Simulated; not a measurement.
# Pb2Sb2O4Cl2, r2SCAN: a self-consistent calculation at fixed positions

Program: an electronic-structure code (development build), plane waves with its own PAW datasets. The cell matches entry 9010005 of the Crystallography Open Database, at 0.984 times its volume per atom.

## Input

Lengths are in Å, energies in eV and positions fractional. Keys for the starting density, mixing and convergence are left out.

```yaml
crystal:
  lattice:
    - [5.57274, 0.0, 0.0]
    - [2.78637, -6.089435, 0.0]
    - [0.0, 0.0, -5.418578]
  atoms:
    - { symbol: Pb, position: [0.3812, 0.2376, 0.75] }
    - { symbol: Pb, position: [0.6188, 0.7624, 0.25] }
    - { symbol: Sb, position: [0.0795, 0.841, 0.75] }
    - { symbol: Sb, position: [0.9205, 0.159, 0.25] }
    - { symbol: O, position: [0.2183, 0.0, 0.0] }
    - { symbol: O, position: [0.7817, 0.0, 0.5] }
    - { symbol: O, position: [0.7817, 0.0, 0.0] }
    - { symbol: O, position: [0.2183, 0.0, 0.5] }
    - { symbol: Cl, position: [0.7458, 0.5084, 0.75] }
    - { symbol: Cl, position: [0.2542, 0.4916, 0.25] }
kpoints:
  mp_grid: { grid: [4, 3, 4], shift: [0.5, 0.0, 0.0] }
magnetization:
  spin_polarized: false
scf:
  occupations: { method: fermi_dirac }
  lower_state_search: "off"
hamiltonian:
  pseudopotentials: { kind: paw }
  xc: r2scan
basis:
  ecutwfc: 500
```

## Result

- Free energy: -41285.2994 eV per cell, -4128.5299 eV per atom (its zero depends on the PAW datasets)
- Energy extrapolated to zero smearing: -41285.2994 eV per cell
- Valence electrons: 96
- k-points at the start of the run: 18
- Spin: not polarised

Electrons near each atom are the smooth valence density's integral over a sphere (radii in Å: Pb 1.40, Sb 1.40, O 0.95, Cl 1.28). The spheres may overlap, only waves up to 11 Å⁻¹ are summed, and the values aren't ionic charges.

| Atom | Electrons |
|---|---|
| Pb 1 | 11.78 |
| Pb 2 | 11.78 |
| Sb 3 | 13.32 |
| Sb 4 | 13.32 |
| O 5 | 5.77 |
| O 6 | 5.77 |
| O 7 | 5.77 |
| O 8 | 5.77 |
| Cl 9 | 6.22 |
| Cl 10 | 6.22 |

Long-wave Fourier components of the smooth valence density, as its integral over the cell times exp(-iG·r), in electrons:

| h k l | d, Å | Re | Im |
|---|---|---|---|
| 0 1 0 | 6.089 | 26.0 | 0.00 |
| 1 0 0 | 5.067 | 9.15 | 0.00 |
| 1 1 0 | 5.067 | 9.15 | 0.00 |
| 0 1 1 | 4.048 | 0.34 | 0.00 |
| 0 1 -1 | 4.048 | -0.34 | 0.00 |
| 1 0 1 | 3.701 | 13.0 | 0.00 |
| 1 0 -1 | 3.701 | -13.0 | 0.00 |
| 1 1 1 | 3.701 | -13.0 | 0.00 |
| 1 1 -1 | 3.701 | 13.0 | 0.00 |
| 1 2 0 | 3.281 | 15.5 | 0.00 |
| 1 -1 0 | 3.281 | 15.5 | 0.00 |
| 0 2 0 | 3.045 | 2.94 | 0.00 |
| 1 2 1 | 2.807 | -33.8 | 0.00 |
| 1 2 -1 | 2.807 | 33.8 | 0.00 |

This state isn't known to be the ground state.
